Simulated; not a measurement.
# LaO3Al, RPBE: a self-consistent calculation at fixed positions

Program: an electronic-structure code (development build), plane waves with its own PAW datasets. The cell matches entry 1521195 of the Crystallography Open Database, at 1.038 times its volume per atom.

## Input

Lengths are in Å, energies in eV and positions fractional. Keys for the starting density, mixing and convergence are left out.

```yaml
crystal:
  lattice:
    - [3.859689, 0.0, 0.0]
    - [0.0, 3.859689, 0.0]
    - [0.0, 0.0, 3.859689]
  atoms:
    - { symbol: La, position: [0.5, 0.5, 0.5] }
    - { symbol: O, position: [0.5, 0.0, 0.0] }
    - { symbol: O, position: [0.0, 0.5, 0.0] }
    - { symbol: O, position: [0.0, 0.0, 0.5] }
    - { symbol: Al, position: [0.0, 0.0, 0.0] }
kpoints:
  mp_grid: { grid: [5, 5, 5], shift: [0.5, 0.5, 0.5] }
magnetization:
  spin_polarized: false
scf:
  occupations: { method: fermi_dirac }
  lower_state_search: "off"
hamiltonian:
  pseudopotentials: { kind: paw }
  xc: rpbe
basis:
  ecutwfc: 420
```

## Result

- Free energy: -8516.3174 eV per cell, -1703.2635 eV per atom (its zero depends on the PAW datasets)
- Energy extrapolated to zero smearing: -8516.3174 eV per cell
- Valence electrons: 32
- k-points at the start of the run: 10
- Spin: not polarised

Electrons near each atom are the smooth valence density's integral over a sphere (radii in Å: La 1.40, O 0.95, Al 1.40). The spheres may overlap, only waves up to 11 Å⁻¹ are summed, and the values aren't ionic charges.

| Atom | Electrons |
|---|---|
| La 1 | 8.12 |
| O 2 | 5.77 |
| O 3 | 5.77 |
| O 4 | 5.77 |
| Al 5 | 3.63 |

Long-wave Fourier components of the smooth valence density, as its integral over the cell times exp(-iG·r), in electrons:

| h k l | d, Å | Re | Im |
|---|---|---|---|
| 0 0 1 | 3.860 | 0.45 | 0.00 |
| 0 1 0 | 3.860 | 0.45 | 0.00 |
| 1 0 0 | 3.860 | 0.45 | 0.00 |
| 0 1 1 | 2.729 | -0.62 | 0.00 |
| 0 1 -1 | 2.729 | -0.62 | 0.00 |
| 1 0 1 | 2.729 | -0.62 | 0.00 |
| 1 0 -1 | 2.729 | -0.62 | 0.00 |
| 1 1 0 | 2.729 | -0.62 | 0.00 |
| 1 -1 0 | 2.729 | -0.62 | 0.00 |
| 1 1 1 | 2.228 | -12.6 | 0.00 |
| 1 1 -1 | 2.228 | -12.6 | 0.00 |
| 1 -1 1 | 2.228 | -12.6 | 0.00 |
| 1 -1 -1 | 2.228 | -12.6 | 0.00 |
| 0 0 2 | 1.930 | 9.77 | 0.00 |

This state isn't known to be the ground state.
